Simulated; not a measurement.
# TiNaO2, HSE06: a self-consistent calculation at fixed positions

Program: an electronic-structure code (development build), plane waves with its own PAW datasets. The cell is a known structure type with other elements put in, then strained and with its atoms displaced. It was generated, and needn't be a real material.

## Input

Lengths are in Å, energies in eV and positions fractional. Keys for the starting density, mixing and convergence are left out.

```yaml
crystal:
  lattice:
    - [1.550918, 2.645864, -0.001968]
    - [-1.548971, 2.64474, -0.004463]
    - [-1.544685, 0.87386, 6.053467]
  atoms:
    - { symbol: Ti, position: [0.023678, 0.974059, 0.998094], spin: 1.0 }
    - { symbol: Na, position: [0.502188, 0.002636, 0.499001] }
    - { symbol: O, position: [0.254037, 0.453488, 0.821831] }
    - { symbol: O, position: [0.733945, 0.544131, 0.180053] }
kpoints:
  mp_grid: { grid: [7, 7, 3], shift: [0, 0, 0] }
magnetization:
  spin_polarized: true
scf:
  occupations: { method: cold, width: 0.1711 }
hamiltonian:
  pseudopotentials: { kind: paw }
  xc: hse06
basis:
  ecutwfc: 420
```

## Result

- Free energy: -5124.8692 eV per cell, -1281.2173 eV per atom (its zero depends on the PAW datasets)
- Energy extrapolated to zero smearing: -5124.8692 eV per cell
- Valence electrons: 33
- k-points at the start of the run: 74
- Spin: collinear
- Total spin moment of the cell: about 1.0 μB

Electrons near each atom are the smooth valence density's integral over a sphere (radii in Å: Ti 1.40, Na 1.40, O 0.95). The spheres may overlap, only waves up to 11 Å⁻¹ are summed, and the values aren't ionic charges. The spin moments are the program's own, from other spheres that don't overlap.

| Atom | Electrons | Spin moment, μB |
|---|---|---|
| Ti 1 | 11.36 | 0.69 |
| Na 2 | 8.24 | 0.00 |
| O 3 | 5.75 | 0.01 |
| O 4 | 5.74 | 0.01 |

Long-wave Fourier components of the smooth valence density, as its integral over the cell times exp(-iG·r), in electrons:

| h k l | d, Å | Re | Im |
|---|---|---|---|
| 0 0 1 | 6.056 | 7.11 | 0.03 |
| 0 0 2 | 3.028 | 7.95 | 0.33 |
| 1 0 0 | 2.647 | -0.37 | -0.90 |
| 0 1 1 | 2.644 | -1.18 | 1.21 |
| 1 1 0 | 2.619 | -1.58 | 0.20 |
| 0 1 0 | 2.567 | 4.74 | 0.88 |
| 1 0 -1 | 2.566 | 4.99 | -1.49 |
| 1 1 1 | 2.538 | 4.70 | -0.29 |
| 1 0 1 | 2.305 | 17.9 | -0.61 |
| 0 1 2 | 2.301 | 17.5 | 1.01 |
| 1 1 -1 | 2.288 | 17.3 | 0.09 |
| 0 1 -1 | 2.156 | -4.87 | 0.88 |
| 1 0 -2 | 2.154 | -5.37 | -1.01 |
| 1 1 2 | 2.136 | -4.47 | 0.16 |

This state isn't known to be the ground state. A hybrid can settle in a wrong state on a partly filled d or f shell, so these values are doubtful.
